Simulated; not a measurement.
# InCaP6, a composed functional: a self-consistent calculation at fixed positions

Program: an electronic-structure code (development build), plane waves with its own PAW datasets. The cell is a known structure type with other elements put in, at an estimated volume. It was generated, and needn't be a real material.

## Input

Lengths are in Å, energies in eV and positions fractional. Keys for the starting density, mixing and convergence are left out.

```yaml
crystal:
  lattice:
    - [3.035259, 5.257221, 0.0]
    - [-3.035259, 5.257221, 0.0]
    - [0.0, -3.504814, 5.367073]
  atoms:
    - { symbol: In, position: [0.0, 0.0, 0.0] }
    - { symbol: Ca, position: [0.5, 0.5, 0.5] }
    - { symbol: P, position: [0.22, 0.63, 0.775] }
    - { symbol: P, position: [0.925, 0.22, 0.775] }
    - { symbol: P, position: [0.63, 0.925, 0.775] }
    - { symbol: P, position: [0.78, 0.37, 0.225] }
    - { symbol: P, position: [0.075, 0.78, 0.225] }
    - { symbol: P, position: [0.37, 0.075, 0.225] }
kpoints:
  mp_grid: { grid: [4, 4, 4], shift: [0.0, 0.0, 0.5] }
magnetization:
  spin_polarized: false
scf:
  occupations: { method: fermi_dirac }
  lower_state_search: "off"
hamiltonian:
  pseudopotentials: { kind: paw }
  xc:
    exchange: { pbe: { weight: 1.0, kappa: 0.568, mu: 0.1049 } }
    correlation: lyp
basis:
  ecutwfc: 420
```

## Result

- Free energy: -11669.0386 eV per cell, -1458.6298 eV per atom (its zero depends on the PAW datasets)
- Energy extrapolated to zero smearing: -11668.9339 eV per cell
- Valence electrons: 53
- k-points at the start of the run: 12
- Spin: not polarised

Electrons near each atom are the smooth valence density's integral over a sphere (radii in Å: In 1.40, Ca 1.40, P 1.39). The spheres may overlap, only waves up to 11 Å⁻¹ are summed, and the values aren't ionic charges.

| Atom | Electrons |
|---|---|
| In 1 | 13.24 |
| Ca 2 | 8.89 |
| P 3 | 4.41 |
| P 4 | 4.41 |
| P 5 | 4.41 |
| P 6 | 4.41 |
| P 7 | 4.41 |
| P 8 | 4.41 |

Long-wave Fourier components of the smooth valence density, as its integral over the cell times exp(-iG·r), in electrons:

| h k l | d, Å | Re | Im |
|---|---|---|---|
| 0 0 1 | 5.367 | 6.03 | 0.00 |
| 0 1 0 | 4.998 | 5.20 | 0.00 |
| 1 0 0 | 4.998 | 5.20 | 0.00 |
| 1 1 -1 | 4.998 | 5.20 | 0.00 |
| 0 1 -1 | 4.402 | 18.6 | 0.00 |
| 1 0 -1 | 4.402 | 18.6 | 0.00 |
| 1 1 0 | 4.402 | 18.6 | 0.00 |
| 0 1 1 | 3.196 | 13.3 | 0.00 |
| 1 0 1 | 3.196 | 13.3 | 0.00 |
| 1 1 -2 | 3.196 | 13.3 | 0.00 |
| 1 -1 0 | 3.035 | 8.41 | 0.00 |
| 1 2 -1 | 3.035 | 8.41 | 0.00 |
| 2 1 -1 | 3.035 | 8.41 | 0.00 |
| 0 1 -2 | 2.746 | 0.80 | 0.00 |

This state isn't known to be the ground state.
